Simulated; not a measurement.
# Yb4Rh4Al4, r2SCAN: a self-consistent calculation at fixed positions

Program: an electronic-structure code (development build), plane waves with its own PAW datasets. The cell is strained, with displaced atoms. It was generated, and needn't be a real material.

## Input

Lengths are in Å, energies in eV and positions fractional. Keys for the starting density, mixing and convergence are left out.

```yaml
crystal:
  lattice:
    - [6.676895, -0.105138, 0.133196]
    - [-0.064162, 4.227859, -0.013257]
    - [0.155497, -0.025361, 7.953938]
  atoms:
    - { symbol: Yb, position: [0.02388, 0.252849, 0.684067] }
    - { symbol: Yb, position: [0.467112, 0.744818, 0.170305] }
    - { symbol: Yb, position: [0.528551, 0.266813, 0.830889] }
    - { symbol: Yb, position: [0.97059, 0.757971, 0.323654] }
    - { symbol: Rh, position: [0.267409, 0.261468, 0.384376] }
    - { symbol: Rh, position: [0.232918, 0.739616, 0.8781] }
    - { symbol: Rh, position: [0.762887, 0.260117, 0.130793] }
    - { symbol: Rh, position: [0.722923, 0.754433, 0.61427] }
    - { symbol: Al, position: [0.138985, 0.257597, 0.058732] }
    - { symbol: Al, position: [0.3634, 0.759348, 0.571298] }
    - { symbol: Al, position: [0.642674, 0.244742, 0.444167] }
    - { symbol: Al, position: [0.867885, 0.74994, 0.932682] }
kpoints:
  mp_grid: { grid: [3, 4, 3], shift: [0.0, 0.5, 0.0] }
magnetization:
  spin_polarized: false
scf:
  occupations: { method: gaussian, width: 0.0518 }
  lower_state_search: standard
hamiltonian:
  pseudopotentials: { kind: paw }
  xc: r2scan
basis:
  ecutwfc: 500
```

## Result

- Free energy: -83056.0002 eV per cell, -6921.3333 eV per atom (its zero depends on the PAW datasets)
- Energy extrapolated to zero smearing: -83055.9945 eV per cell
- Valence electrons: 176
- k-points at the start of the run: 18
- Spin: not polarised

Electrons near each atom are the smooth valence density's integral over a sphere (radii in Å: Yb 1.40, Rh 1.40, Al 1.40). The spheres may overlap, only waves up to 11 Å⁻¹ are summed, and the values aren't ionic charges.

| Atom | Electrons |
|---|---|
| Yb 1 | 22.15 |
| Yb 2 | 22.14 |
| Yb 3 | 22.15 |
| Yb 4 | 22.14 |
| Rh 5 | 16.39 |
| Rh 6 | 16.52 |
| Rh 7 | 16.43 |
| Rh 8 | 16.49 |
| Al 9 | 2.24 |
| Al 10 | 2.28 |
| Al 11 | 2.27 |
| Al 12 | 2.22 |

Long-wave Fourier components of the smooth valence density, as its integral over the cell times exp(-iG·r), in electrons:

| h k l | d, Å | Re | Im |
|---|---|---|---|
| 0 0 1 | 7.949 | 1.07 | -0.01 |
| 1 0 0 | 6.671 | -1.11 | 0.06 |
| 1 0 1 | 5.212 | -26.8 | -1.29 |
| 1 0 -1 | 5.014 | -28.5 | -1.51 |
| 0 1 0 | 4.226 | -4.35 | 0.08 |
| 0 0 2 | 3.975 | -38.1 | 1.31 |
| 0 1 -1 | 3.740 | -31.7 | 0.97 |
| 0 1 1 | 3.723 | 26.9 | -1.86 |
| 1 -1 0 | 3.621 | 1.79 | 1.82 |
| 1 1 0 | 3.522 | 3.83 | 0.72 |
| 1 0 2 | 3.475 | 31.2 | 1.03 |
| 1 0 -2 | 3.357 | -38.8 | -2.92 |
| 2 0 0 | 3.335 | 19.2 | 0.04 |
| 1 -1 1 | 3.328 | -38.4 | -1.00 |

This state isn't known to be the ground state.
